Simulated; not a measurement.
# Se2Mn2, r2SCAN: a self-consistent calculation at fixed positions

Program: an electronic-structure code (development build), plane waves with its own PAW datasets. The cell is a known structure type with other elements put in, at an estimated volume. It was generated, and needn't be a real material.

## Input

Lengths are in Å, energies in eV and positions fractional. Keys for the starting density, mixing and convergence are left out.

```yaml
crystal:
  lattice:
    - [1.982094, 3.433083, 0.0]
    - [-1.982094, 3.433083, 0.0]
    - [0.0, 0.0, 5.186159]
  atoms:
    - { symbol: Se, position: [0.3333, 0.3334, 0.25] }
    - { symbol: Se, position: [0.6666, 0.6667, 0.75] }
    - { symbol: Mn, position: [0.0, 0.0, 0.0] }
    - { symbol: Mn, position: [0.0, 0.0, 0.5] }
kpoints:
  mp_grid: { grid: [5, 5, 4], shift: [0.0, 0.0, 0.5] }
magnetization:
  spin_polarized: false
scf:
  occupations: { method: cold, width: 0.0787 }
  lower_state_search: "off"
hamiltonian:
  pseudopotentials: { kind: paw }
  xc: r2scan
basis:
  ecutwfc: 500
```

## Result

- Free energy: -18762.9874 eV per cell, -4690.7469 eV per atom (its zero depends on the PAW datasets)
- Energy extrapolated to zero smearing: -18762.9892 eV per cell
- Valence electrons: 62
- k-points at the start of the run: 18
- Spin: not polarised

Electrons near each atom are the smooth valence density's integral over a sphere (radii in Å: Se 1.40, Mn 1.40). The spheres may overlap, only waves up to 11 Å⁻¹ are summed, and the values aren't ionic charges.

| Atom | Electrons |
|---|---|
| Se 1 | 15.08 |
| Se 2 | 15.08 |
| Mn 3 | 14.43 |
| Mn 4 | 14.43 |

Long-wave Fourier components of the smooth valence density, as its integral over the cell times exp(-iG·r), in electrons:

| h k l | d, Å | Re | Im |
|---|---|---|---|
| 1 0 0 | 3.433 | 10.6 | 0.00 |
| 0 1 0 | 3.433 | 10.6 | 0.00 |
| 1 1 0 | 3.433 | 10.6 | 0.00 |
| 0 1 1 | 2.863 | -18.2 | 0.01 |
| 0 1 -1 | 2.863 | 18.2 | -0.01 |
| 1 0 1 | 2.863 | -18.2 | -0.01 |
| 1 0 -1 | 2.863 | 18.2 | 0.01 |
| 1 1 1 | 2.863 | 18.2 | 0.00 |
| 1 1 -1 | 2.863 | -18.2 | 0.00 |
| 0 0 2 | 2.593 | -0.74 | 0.00 |
| 0 1 2 | 2.069 | 23.5 | 0.00 |
| 0 1 -2 | 2.069 | 23.5 | 0.00 |
| 1 0 2 | 2.069 | 23.5 | 0.00 |
| 1 0 -2 | 2.069 | 23.5 | 0.00 |

This state isn't known to be the ground state.
